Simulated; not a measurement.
# La2Re2As2O2, a composed functional: a self-consistent calculation at fixed positions

Program: an electronic-structure code (development build), plane waves with its own PAW datasets. The cell is a known structure type with other elements put in, then strained and with its atoms displaced. It was generated, and needn't be a real material.

## Input

Lengths are in Å, energies in eV and positions fractional. Keys for the starting density, mixing and convergence are left out.

```yaml
crystal:
  lattice:
    - [3.969267, -0.008998, -0.011488]
    - [-0.008998, 4.029327, -0.024477]
    - [-0.025545, -0.054428, 8.927712]
  atoms:
    - { symbol: La, position: [0.260018, 0.245619, 0.141046] }
    - { symbol: La, position: [0.75885, 0.746535, 0.867746] }
    - { symbol: Re, position: [0.729255, 0.255974, 0.497275] }
    - { symbol: Re, position: [0.243914, 0.755543, 0.496834] }
    - { symbol: As, position: [0.241277, 0.258726, 0.666656] }
    - { symbol: As, position: [0.754189, 0.760151, 0.344587] }
    - { symbol: O, position: [0.74483, 0.247407, 0.999079] }
    - { symbol: O, position: [0.249875, 0.749671, 0.997344] }
kpoints:
  mp_grid: { grid: [5, 5, 2], shift: [0.0, 0.5, 0.5] }
magnetization:
  spin_polarized: false
scf:
  occupations: { method: fermi_dirac }
  lower_state_search: "off"
hamiltonian:
  pseudopotentials: { kind: paw }
  xc: { exchange: pbe, correlation: none }
basis:
  ecutwfc: 420
```

## Result

- Free energy: -44566.3076 eV per cell, -5570.7885 eV per atom (its zero depends on the PAW datasets)
- Energy extrapolated to zero smearing: -44566.2579 eV per cell
- Valence electrons: 94
- k-points at the start of the run: 25
- Spin: not polarised

Electrons near each atom are the smooth valence density's integral over a sphere (radii in Å: La 1.40, Re 1.40, As 1.40, O 0.95). The spheres may overlap, only waves up to 11 Å⁻¹ are summed, and the values aren't ionic charges.

| Atom | Electrons |
|---|---|
| La 1 | 8.30 |
| La 2 | 8.37 |
| Re 3 | 13.92 |
| Re 4 | 13.93 |
| As 5 | 14.55 |
| As 6 | 14.80 |
| O 7 | 5.76 |
| O 8 | 5.76 |

Long-wave Fourier components of the smooth valence density, as its integral over the cell times exp(-iG·r), in electrons:

| h k l | d, Å | Re | Im |
|---|---|---|---|
| 0 0 1 | 8.927 | -18.7 | -0.19 |
| 0 0 2 | 4.464 | 20.6 | 1.97 |
| 0 1 0 | 4.029 | 0.18 | 0.01 |
| 1 0 0 | 3.969 | -0.23 | -0.05 |
| 0 1 -1 | 3.689 | -10.9 | 0.91 |
| 0 1 1 | 3.656 | 11.0 | -1.78 |
| 1 0 -1 | 3.635 | -10.8 | -1.17 |
| 1 0 1 | 3.619 | 11.3 | 0.42 |
| 0 1 -2 | 3.009 | 26.3 | 0.83 |
| 0 0 3 | 2.976 | 5.96 | -2.15 |
| 1 0 -2 | 2.975 | 24.4 | 1.42 |
| 0 1 2 | 2.973 | -25.8 | 2.57 |
| 1 0 2 | 2.958 | -26.7 | 1.82 |
| 1 -1 0 | 2.834 | 2.57 | -1.12 |

This state isn't known to be the ground state.
